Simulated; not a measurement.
# VZn3, r2SCAN: a self-consistent calculation at fixed positions

Program: an electronic-structure code (development build), plane waves with its own PAW datasets. The cell matches entry 1527225 of the Crystallography Open Database, at 0.980 times its volume per atom.

## Input

Lengths are in Å, energies in eV and positions fractional. Keys for the starting density, mixing and convergence are left out.

```yaml
crystal:
  lattice:
    - [3.82169692, 0.0, 0.0]
    - [0.0, 3.82169692, 0.0]
    - [0.0, 0.0, 3.82169692]
  atoms:
    - { symbol: V, position: [0.0, 0.0, 0.0] }
    - { symbol: Zn, position: [0.0, 0.5, 0.5] }
    - { symbol: Zn, position: [0.5, 0.0, 0.5] }
    - { symbol: Zn, position: [0.5, 0.5, 0.0] }
kpoints:
  mp_grid: { grid: [5, 5, 5], shift: [0.0, 0.0, 0.0] }
magnetization:
  spin_polarized: false
scf:
  occupations: { method: fermi_dirac, width: 0.0483 }
  lower_state_search: "off"
hamiltonian:
  pseudopotentials: { kind: paw }
  xc: r2scan
basis:
  ecutwfc: 500
```

## Result

- Free energy: -12894.3695 eV per cell, -3223.5924 eV per atom (its zero depends on the PAW datasets)
- Energy extrapolated to zero smearing: -12894.3563 eV per cell
- Valence electrons: 49
- k-points at the start of the run: 10
- Spin: not polarised

Electrons near each atom are the smooth valence density's integral over a sphere (radii in Å: V 1.40, Zn 1.40). The spheres may overlap, only waves up to 11 Å⁻¹ are summed, and the values aren't ionic charges.

| Atom | Electrons |
|---|---|
| V 1 | 12.20 |
| Zn 2 | 11.59 |
| Zn 3 | 11.59 |
| Zn 4 | 11.59 |

Long-wave Fourier components of the smooth valence density, as its integral over the cell times exp(-iG·r), in electrons:

| h k l | d, Å | Re | Im |
|---|---|---|---|
| 0 0 1 | 3.822 | 0.22 | 0.00 |
| 0 1 0 | 3.822 | 0.22 | 0.00 |
| 1 0 0 | 3.822 | 0.22 | 0.00 |
| 0 1 1 | 2.702 | -0.36 | 0.00 |
| 0 1 -1 | 2.702 | -0.36 | 0.00 |
| 1 0 1 | 2.702 | -0.36 | 0.00 |
| 1 0 -1 | 2.702 | -0.36 | 0.00 |
| 1 1 0 | 2.702 | -0.36 | 0.00 |
| 1 -1 0 | 2.702 | -0.36 | 0.00 |
| 1 1 1 | 2.207 | 26.9 | 0.00 |
| 1 1 -1 | 2.207 | 26.9 | 0.00 |
| 1 -1 1 | 2.207 | 26.9 | 0.00 |
| 1 -1 -1 | 2.207 | 26.9 | 0.00 |
| 0 0 2 | 1.911 | 23.7 | 0.00 |

This state isn't known to be the ground state.
